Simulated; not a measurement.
# H2K2F8, r2SCAN: a self-consistent calculation at fixed positions

Program: an electronic-structure code (development build), plane waves with its own PAW datasets. The cell is a known structure type with other elements put in, at an estimated volume, with no exact symmetry. It was generated, and needn't be a real material.

## Input

Lengths are in Å, energies in eV and positions fractional. Keys for the starting density, mixing and convergence are left out.

```yaml
crystal:
  lattice:
    - [-0.14454696, 5.56135124, -0.07116254]
    - [5.64295012, -0.14454696, 0.02162125]
    - [2.7296153, 2.77286377, -5.13077228]
  atoms:
    - { symbol: H, position: [0.51547, 0.045998, 0.952443] }
    - { symbol: H, position: [0.993505, 0.546385, 0.004897] }
    - { symbol: K, position: [0.694079, 0.707245, 0.516196] }
    - { symbol: K, position: [0.244747, 0.249653, 0.491104] }
    - { symbol: F, position: [0.51319, 0.015565, 0.251021] }
    - { symbol: F, position: [0.052309, 0.209919, 0.242115] }
    - { symbol: F, position: [0.218232, 0.731257, 0.252979] }
    - { symbol: F, position: [0.705353, 0.539276, 0.291229] }
    - { symbol: F, position: [0.965106, 0.746559, 0.753854] }
    - { symbol: F, position: [0.447904, 0.95063, 0.799491] }
    - { symbol: F, position: [0.233108, 0.405293, 0.823507] }
    - { symbol: F, position: [0.805659, 0.269597, 0.771146] }
kpoints:
  mp_grid: { grid: [4, 4, 4], shift: [0.0, 0.5, 0.0] }
magnetization:
  spin_polarized: false
scf:
  occupations: { method: fermi_dirac }
  lower_state_search: "off"
hamiltonian:
  pseudopotentials: { kind: paw }
  xc: r2scan
basis:
  ecutwfc: 500
```

## Result

- Free energy: -9580.8117 eV per cell, -798.4010 eV per atom (its zero depends on the PAW datasets)
- Energy extrapolated to zero smearing: -9580.4983 eV per cell
- Valence electrons: 76
- k-points at the start of the run: 32
- Spin: not polarised

Electrons near each atom are the smooth valence density's integral over a sphere (radii in Å: H 0.66, K 1.40, F 0.96). The spheres may overlap, only waves up to 11 Å⁻¹ are summed, and the values aren't ionic charges.

| Atom | Electrons |
|---|---|
| H 1 | 0.35 |
| H 2 | 0.27 |
| K 3 | 8.09 |
| K 4 | 7.96 |
| F 5 | 6.47 |
| F 6 | 6.46 |
| F 7 | 6.44 |
| F 8 | 6.59 |
| F 9 | 6.50 |
| F 10 | 6.52 |
| F 11 | 6.47 |
| F 12 | 6.52 |

Long-wave Fourier components of the smooth valence density, as its integral over the cell times exp(-iG·r), in electrons:

| h k l | d, Å | Re | Im |
|---|---|---|---|
| 0 0 1 | 5.105 | -8.47 | -0.27 |
| 0 1 0 | 4.949 | -0.94 | -0.72 |
| 1 0 1 | 4.931 | -0.78 | -0.05 |
| 0 1 1 | 4.921 | 4.15 | -3.22 |
| 1 0 0 | 4.829 | 0.06 | -2.85 |
| 1 -1 0 | 4.062 | -2.07 | 0.26 |
| 1 1 1 | 3.859 | -4.84 | 1.98 |
| 1 -1 1 | 3.215 | -13.8 | 1.02 |
| 1 -1 -1 | 3.143 | -12.2 | 4.74 |
| 1 1 2 | 3.097 | -6.86 | -1.99 |
| 1 1 0 | 3.059 | -14.9 | -7.48 |
| 1 0 2 | 2.935 | -1.37 | -2.61 |
| 0 1 -1 | 2.922 | 1.04 | -1.01 |
| 0 1 2 | 2.905 | -0.66 | -3.60 |

This state isn't known to be the ground state.
